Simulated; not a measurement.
# OHg, PBE: a self-consistent calculation at fixed positions

Program: an electronic-structure code (development build), plane waves with its own PAW datasets. The system is an isolated atom, molecule or cluster in a periodic box.

## Input

Lengths are in Å, energies in eV and positions fractional. Keys for the starting density, mixing and convergence are left out.

```yaml
crystal:
  lattice:
    - [10.68147, 0.0, 0.0]
    - [0.0, 10.769139, 0.0]
    - [0.0, 0.0, 12.829409]
  atoms:
    - { symbol: O, position: [0.412354, 0.348934, 0.494102] }
    - { symbol: Hg, position: [0.531017, 0.199941, 0.638315] }
kpoints:
  mp_grid: { grid: [1, 1, 1], shift: [0.0, 0.0, 0.0] }
magnetization:
  spin_polarized: false
scf:
  occupations: { method: fermi_dirac, width: 0.0179 }
  lower_state_search: "off"
hamiltonian:
  pseudopotentials: { kind: paw }
  xc: pbe
basis:
  ecutwfc: 420
```

## Result

- Free energy: -14374.2564 eV per cell, -7187.1282 eV per atom (its zero depends on the PAW datasets)
- Energy extrapolated to zero smearing: -14374.2267 eV per cell
- Valence electrons: 26
- k-points at the start of the run: 1
- Spin: not polarised

Electrons near each atom are the smooth valence density's integral over a sphere (radii in Å: O 0.95, Hg 1.40). The spheres may overlap, only waves up to 11 Å⁻¹ are summed, and the values aren't ionic charges.

| Atom | Electrons |
|---|---|
| O 1 | 5.13 |
| Hg 2 | 18.35 |

Long-wave Fourier components of the smooth valence density, as its integral over the cell times exp(-iG·r), in electrons:

| h k l | d, Å | Re | Im |
|---|---|---|---|
| 0 0 1 | 12.829 | -18.5 | 14.4 |
| 0 1 0 | 10.769 | 2.32 | -23.0 |
| 1 0 0 | 10.681 | -23.8 | 0.48 |
| 0 1 1 | 8.248 | 13.0 | 20.6 |
| 0 1 -1 | 8.248 | -13.4 | 11.7 |
| 1 0 1 | 8.209 | 13.9 | -12.8 |
| 1 0 -1 | 8.209 | 19.6 | 14.4 |
| 1 1 0 | 7.584 | -1.76 | 24.0 |
| 1 -1 0 | 7.584 | -3.45 | -18.2 |
| 1 1 1 | 6.528 | -12.3 | -18.7 |
| 1 1 -1 | 6.528 | 14.2 | -15.5 |
| 1 -1 1 | 6.528 | 12.0 | 5.43 |
| 1 -1 -1 | 6.528 | -11.5 | 19.0 |
| 0 0 2 | 6.415 | 2.78 | -17.0 |

This state isn't known to be the ground state.
